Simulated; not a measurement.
# Co2Sb2S2, PBE0: a self-consistent calculation at fixed positions

Program: an electronic-structure code (development build), plane waves with its own PAW datasets. The cell is strained, with displaced atoms. It was generated, and needn't be a real material.

## Input

Lengths are in Å, energies in eV and positions fractional. Keys for the starting density, mixing and convergence are left out.

```yaml
crystal:
  lattice:
    - [4.75038, -0.025186, 0.007723]
    - [-0.030246, 5.70441, 0.002626]
    - [0.005718, 0.001619, 3.485346]
  atoms:
    - { symbol: Co, position: [0.263214, 0.009737, 0.976447], spin: 3.0 }
    - { symbol: Co, position: [0.727593, 0.50929, 0.431441], spin: 3.0 }
    - { symbol: Sb, position: [0.04068, 0.369328, 0.983544] }
    - { symbol: Sb, position: [0.969174, 0.864968, 0.577994] }
    - { symbol: S, position: [0.424579, 0.618443, 0.015341] }
    - { symbol: S, position: [0.528727, 0.126885, 0.515412] }
kpoints:
  mp_grid: { grid: [4, 3, 5], shift: [0, 0, 0] }
magnetization:
  spin_polarized: true
scf:
  occupations: { method: fermi_dirac }
hamiltonian:
  pseudopotentials: { kind: paw }
  xc: pbe0
basis:
  ecutwfc: 420
```

## Result

- Free energy: -25029.8127 eV per cell, -4171.6355 eV per atom (its zero depends on the PAW datasets)
- Energy extrapolated to zero smearing: -25029.8124 eV per cell
- Valence electrons: 76
- k-points at the start of the run: 31
- Spin: collinear, with every site's spin moment under 0.01 μB

Electrons near each atom are the smooth valence density's integral over a sphere (radii in Å: Co 1.39, Sb 1.40, S 1.32). The spheres may overlap, only waves up to 11 Å⁻¹ are summed, and the values aren't ionic charges.

| Atom | Electrons |
|---|---|
| Co 1 | 17.74 |
| Co 2 | 17.37 |
| Sb 3 | 13.52 |
| Sb 4 | 13.46 |
| S 5 | 5.66 |
| S 6 | 5.56 |

Long-wave Fourier components of the smooth valence density, as its integral over the cell times exp(-iG·r), in electrons:

| h k l | d, Å | Re | Im |
|---|---|---|---|
| 0 1 0 | 5.704 | -0.41 | 0.00 |
| 1 0 0 | 4.750 | 11.6 | -1.98 |
| 1 -1 0 | 3.669 | 4.11 | -23.5 |
| 1 1 0 | 3.631 | -2.96 | -22.2 |
| 0 0 1 | 3.485 | 2.23 | 1.97 |
| 0 1 1 | 2.975 | 7.55 | -0.53 |
| 0 1 -1 | 2.973 | 10.8 | -19.7 |
| 0 2 0 | 2.852 | 23.1 | 9.12 |
| 1 0 1 | 2.814 | 7.89 | -23.0 |
| 1 0 -1 | 2.806 | -4.66 | -33.3 |
| 1 -1 1 | 2.530 | -10.2 | 13.6 |
| 1 -1 -1 | 2.525 | -7.72 | 11.0 |
| 1 1 1 | 2.518 | -15.2 | -12.3 |
| 1 1 -1 | 2.511 | -3.43 | -12.8 |

This state isn't known to be the ground state. A hybrid can settle in a wrong state on a partly filled d or f shell, so these values are doubtful.
